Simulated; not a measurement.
# Tl4Pb2Zr2S8, PBE: a self-consistent calculation at fixed positions

Program: an electronic-structure code (development build), plane waves with its own PAW datasets. The cell is a known structure type with other elements put in, at an estimated volume. It was generated, and needn't be a real material.

## Input

Lengths are in Å, energies in eV and positions fractional. Keys for the starting density, mixing and convergence are left out.

```yaml
crystal:
  lattice:
    - [0.0, 8.272891, 0.0]
    - [7.779313, -4.136445, 0.0]
    - [2.226736, 0.0, -6.371036]
  atoms:
    - { symbol: Tl, position: [0.62371, 0.49846, 0.76947] }
    - { symbol: Tl, position: [0.12525, 0.50154, 0.73053] }
    - { symbol: Tl, position: [0.37629, 0.50154, 0.23053] }
    - { symbol: Tl, position: [0.87475, 0.49846, 0.26947] }
    - { symbol: Pb, position: [0.62321, 0.0, 0.75] }
    - { symbol: Pb, position: [0.37679, 0.0, 0.25] }
    - { symbol: Zr, position: [0.12089, 0.0, 0.75] }
    - { symbol: Zr, position: [0.87911, 0.0, 0.25] }
    - { symbol: S, position: [0.1977, 0.1916, 0.9972] }
    - { symbol: S, position: [0.0061, 0.8084, 0.5028] }
    - { symbol: S, position: [0.8023, 0.8084, 0.0028] }
    - { symbol: S, position: [0.9939, 0.1916, 0.4972] }
    - { symbol: S, position: [0.4434, 0.2138, 0.5362] }
    - { symbol: S, position: [0.2296, 0.7862, 0.9638] }
    - { symbol: S, position: [0.5566, 0.7862, 0.4638] }
    - { symbol: S, position: [0.7704, 0.2138, 0.0362] }
kpoints:
  mp_grid: { grid: [3, 3, 3], shift: [0.0, 0.5, 0.5] }
magnetization:
  spin_polarized: false
scf:
  occupations: { method: fermi_dirac }
  lower_state_search: "off"
hamiltonian:
  pseudopotentials: { kind: paw }
  xc: pbe
basis:
  ecutwfc: 420
```

## Result

- Free energy: -85187.9754 eV per cell, -5324.2485 eV per atom (its zero depends on the PAW datasets)
- Energy extrapolated to zero smearing: -85187.9751 eV per cell
- Valence electrons: 152
- k-points at the start of the run: 10
- Spin: not polarised

Electrons near each atom are the smooth valence density's integral over a sphere (radii in Å: Tl 1.40, Pb 1.40, Zr 1.40, S 1.32). The spheres may overlap, only waves up to 11 Å⁻¹ are summed, and the values aren't ionic charges.

| Atom | Electrons |
|---|---|
| Tl 1 | 11.16 |
| Tl 2 | 11.16 |
| Tl 3 | 11.16 |
| Tl 4 | 11.16 |
| Pb 5 | 11.85 |
| Pb 6 | 11.85 |
| Zr 7 | 9.97 |
| Zr 8 | 9.97 |
| S 9 | 5.36 |
| S 10 | 5.36 |
| S 11 | 5.36 |
| S 12 | 5.36 |
| S 13 | 5.30 |
| S 14 | 5.30 |
| S 15 | 5.30 |
| S 16 | 5.30 |

Long-wave Fourier components of the smooth valence density, as its integral over the cell times exp(-iG·r), in electrons:

| h k l | d, Å | Re | Im |
|---|---|---|---|
| 0 1 0 | 7.344 | 11.9 | 0.00 |
| 1 -1 0 | 7.208 | 2.68 | 0.00 |
| 1 0 0 | 7.208 | 2.68 | 0.00 |
| 1 0 1 | 5.211 | 0.17 | 0.00 |
| 1 -1 -1 | 5.211 | -0.17 | 0.00 |
| 1 0 -1 | 4.431 | -0.31 | 0.00 |
| 1 -1 1 | 4.431 | 0.31 | 0.00 |
| 1 -2 0 | 4.213 | -1.48 | 0.00 |
| 1 1 0 | 4.213 | -1.48 | 0.00 |
| 2 -1 0 | 4.136 | -1.90 | 0.00 |
| 1 1 1 | 4.089 | 1.47 | 0.00 |
| 1 -2 -1 | 4.089 | -1.47 | 0.00 |
| 0 2 0 | 3.672 | 42.0 | 0.00 |
| 2 -2 0 | 3.604 | 1.26 | 0.00 |

This state isn't known to be the ground state.
